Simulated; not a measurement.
# Zr4Br4Ta2Se4Pb2, a composed functional: a self-consistent calculation at fixed positions

Program: an electronic-structure code (development build), plane waves with its own PAW datasets. The cell is a stack of two films. It was generated, and needn't be a real material.

## Input

Lengths are in Å, energies in eV and positions fractional. Keys for the starting density, mixing and convergence are left out.

```yaml
crystal:
  lattice:
    - [3.396796, 0.016982, 6.3e-05]
    - [-1.713104, -2.921598, -0.01166]
    - [0.000693, 0.147329, 36.736438]
  atoms:
    - { symbol: Zr, position: [0.518628, 0.920206, 0.157832] }
    - { symbol: Zr, position: [0.220234, 0.27617, 0.406434] }
    - { symbol: Zr, position: [0.209723, 0.280672, 0.090579] }
    - { symbol: Zr, position: [0.860045, 0.59982, 0.345656] }
    - { symbol: Br, position: [0.865854, 0.599193, 0.042152] }
    - { symbol: Br, position: [0.554857, 0.876671, 0.294389] }
    - { symbol: Br, position: [0.828698, 0.60086, 0.205026] }
    - { symbol: Br, position: [0.483262, 0.891944, 0.455689] }
    - { symbol: Ta, position: [0.831754, 0.636617, 0.729544] }
    - { symbol: Ta, position: [0.767415, 0.587123, 0.973016] }
    - { symbol: Se, position: [0.135949, 0.277766, 0.685235] }
    - { symbol: Se, position: [0.115868, 0.302406, 0.928046] }
    - { symbol: Se, position: [0.135838, 0.276592, 0.535954] }
    - { symbol: Se, position: [0.096782, 0.240086, 0.778779] }
    - { symbol: Pb, position: [0.084621, 0.256496, 0.61388] }
    - { symbol: Pb, position: [0.080017, 0.253221, 0.851222] }
kpoints:
  mp_grid: { grid: [6, 6, 1], shift: [0.5, 0.5, 0.0] }
magnetization:
  spin_polarized: false
scf:
  occupations: { method: fermi_dirac }
  lower_state_search: "off"
hamiltonian:
  pseudopotentials: { kind: paw }
  xc: { exchange: r2scan, correlation: pbe }
total_charge: 1
basis:
  ecutwfc: 500
```

## Result

- Free energy: -93602.1341 eV per cell, -5850.1334 eV per atom (its zero depends on the PAW datasets)
- Energy extrapolated to zero smearing: -93602.0054 eV per cell
- Valence electrons: 193
- k-points at the start of the run: 18
- Spin: not polarised

Electrons near each atom are the smooth valence density's integral over a sphere (radii in Å: Zr 1.40, Br 1.40, Ta 1.40, Se 1.40, Pb 1.40). The spheres may overlap, only waves up to 11 Å⁻¹ are summed, and the values aren't ionic charges.

| Atom | Electrons |
|---|---|
| Zr 1 | 10.02 |
| Zr 2 | 10.07 |
| Zr 3 | 10.03 |
| Zr 4 | 10.04 |
| Br 5 | 6.41 |
| Br 6 | 6.26 |
| Br 7 | 6.33 |
| Br 8 | 6.28 |
| Ta 9 | 11.23 |
| Ta 10 | 11.07 |
| Se 11 | 15.43 |
| Se 12 | 15.32 |
| Se 13 | 14.61 |
| Se 14 | 15.27 |
| Pb 15 | 11.97 |
| Pb 16 | 12.00 |

Long-wave Fourier components of the smooth valence density, as its integral over the cell times exp(-iG·r), in electrons:

| h k l | d, Å | Re | Im |
|---|---|---|---|
| 0 0 1 | 36.736 | 4.15 | 26.3 |
| 0 0 2 | 18.368 | -3.43 | 0.65 |
| 0 0 3 | 12.245 | 8.51 | -11.3 |
| 0 0 4 | 9.184 | -5.94 | 10.8 |
| 0 0 5 | 7.347 | -4.28 | 29.4 |
| 0 0 6 | 6.123 | -3.31 | -1.72 |
| 0 0 7 | 5.248 | -5.01 | 9.03 |
| 0 0 8 | 4.592 | -19.4 | -1.96 |
| 0 0 9 | 4.082 | -6.89 | 17.5 |
| 0 0 10 | 3.674 | -6.61 | -3.08 |
| 0 0 11 | 3.340 | -8.11 | 14.9 |
| 0 0 12 | 3.061 | -7.38 | -34.1 |
| 1 -1 0 | 2.947 | 38.3 | 36.9 |
| 1 -1 1 | 2.939 | -27.4 | 16.8 |

This state isn't known to be the ground state.
